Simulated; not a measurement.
# Sr8O8, r2SCAN +U: a self-consistent calculation at fixed positions

Program: an electronic-structure code (development build), plane waves with its own PAW datasets. The cell is a crystal's, with a point defect. It was generated, and needn't be a real material.

## Input

Lengths are in Å, energies in eV and positions fractional. Keys for the starting density, mixing and convergence are left out.

```yaml
crystal:
  lattice:
    - [0.0, 5.12105917, 5.12105917]
    - [5.12105917, 0.0, 5.12105917]
    - [5.12105917, 5.12105917, 0.0]
  atoms:
    - { symbol: Sr, position: [0.0, 0.0, 0.0] }
    - { symbol: Sr, position: [0.010455085, 0.010455085, 0.489544915] }
    - { symbol: Sr, position: [0.010455085, 0.489544915, 0.010455085] }
    - { symbol: Sr, position: [0.010455085, 0.489544915, 0.489544915] }
    - { symbol: Sr, position: [0.489544915, 0.010455085, 0.010455085] }
    - { symbol: Sr, position: [0.489544915, 0.010455085, 0.489544915] }
    - { symbol: Sr, position: [0.489544915, 0.489544915, 0.010455085] }
    - { symbol: Sr, position: [0.5, 0.5, 0.5] }
    - { symbol: O, position: [0.25, 0.25, 0.25] }
    - { symbol: O, position: [0.25, 0.25, 0.75] }
    - { symbol: O, position: [0.25, 0.75, 0.25] }
    - { symbol: O, position: [0.25, 0.75, 0.75] }
    - { symbol: O, position: [0.75, 0.25, 0.25] }
    - { symbol: O, position: [0.75, 0.25, 0.75] }
    - { symbol: O, position: [0.75, 0.75, 0.25] }
    - { symbol: O, position: [0.75, 0.75, 0.75], spin: 1.0 }
kpoints:
  mp_grid: { grid: [3, 3, 3], shift: [0.0, 0.0, 0.0] }
magnetization:
  spin_polarized: true
scf:
  occupations: { method: fermi_dirac, width: 0.0632 }
hamiltonian:
  pseudopotentials: { kind: paw }
  xc: r2scan
  hubbard:
    projectors: all-electron-ortho-atomic
    sites: [{ species: O, l: p, u_eff: 6.55 }]
basis:
  ecutwfc: 500
total_charge: 1
```

## Result

- Free energy: -33012.7708 eV per cell, -2063.2982 eV per atom (its zero depends on the PAW datasets)
- Energy extrapolated to zero smearing: -33012.7708 eV per cell
- Valence electrons: 127
- k-points at the start of the run: 14 (the crystal's symmetry wasn't imposed)
- Spin: collinear
- Total spin moment of the cell: about 1.0 μB

Electrons near each atom are the smooth valence density's integral over a sphere (radii in Å: Sr 1.40, O 0.95). The spheres may overlap, only waves up to 11 Å⁻¹ are summed, and the values aren't ionic charges. The spin moments are the program's own, from other spheres that don't overlap.

| Atom | Electrons | Spin moment, μB |
|---|---|---|
| Sr 1 | 8.09 | 0.00 |
| Sr 2 | 8.10 | 0.00 |
| Sr 3 | 8.10 | 0.00 |
| Sr 4 | 8.09 | 0.01 |
| Sr 5 | 8.09 | 0.01 |
| Sr 6 | 8.10 | 0.00 |
| Sr 7 | 8.10 | 0.00 |
| Sr 8 | 8.09 | 0.00 |
| O 9 | 5.82 | 0.01 |
| O 10 | 5.75 | 0.00 |
| O 11 | 5.75 | 0.00 |
| O 12 | 5.75 | 0.00 |
| O 13 | 5.75 | 0.00 |
| O 14 | 5.75 | 0.00 |
| O 15 | 5.75 | 0.00 |
| O 16 | 5.47 | 0.91 |

Long-wave Fourier components of the smooth valence density, as its integral over the cell times exp(-iG·r), in electrons:

| h k l | d, Å | Re | Im |
|---|---|---|---|
| 0 0 1 | 5.913 | 0.00 | -3.33 |
| 0 1 0 | 5.913 | 0.00 | -3.33 |
| 1 0 0 | 5.913 | 0.00 | -3.33 |
| 1 1 1 | 5.913 | 0.00 | 3.33 |
| 0 1 1 | 5.121 | 0.26 | 0.00 |
| 1 0 1 | 5.121 | 0.42 | 0.00 |
| 1 1 0 | 5.121 | 0.42 | 0.00 |
| 1 2 1 | 3.621 | -0.09 | 0.00 |
| 2 1 1 | 3.621 | -0.22 | 0.00 |
| 0 1 -1 | 3.621 | -0.22 | 0.00 |
| 1 0 -1 | 3.621 | -0.09 | 0.00 |
| 1 1 2 | 3.621 | -0.09 | 0.00 |
| 1 -1 0 | 3.621 | -0.09 | 0.00 |
| 0 1 2 | 3.088 | 0.00 | -0.46 |

This state isn't known to be the ground state.
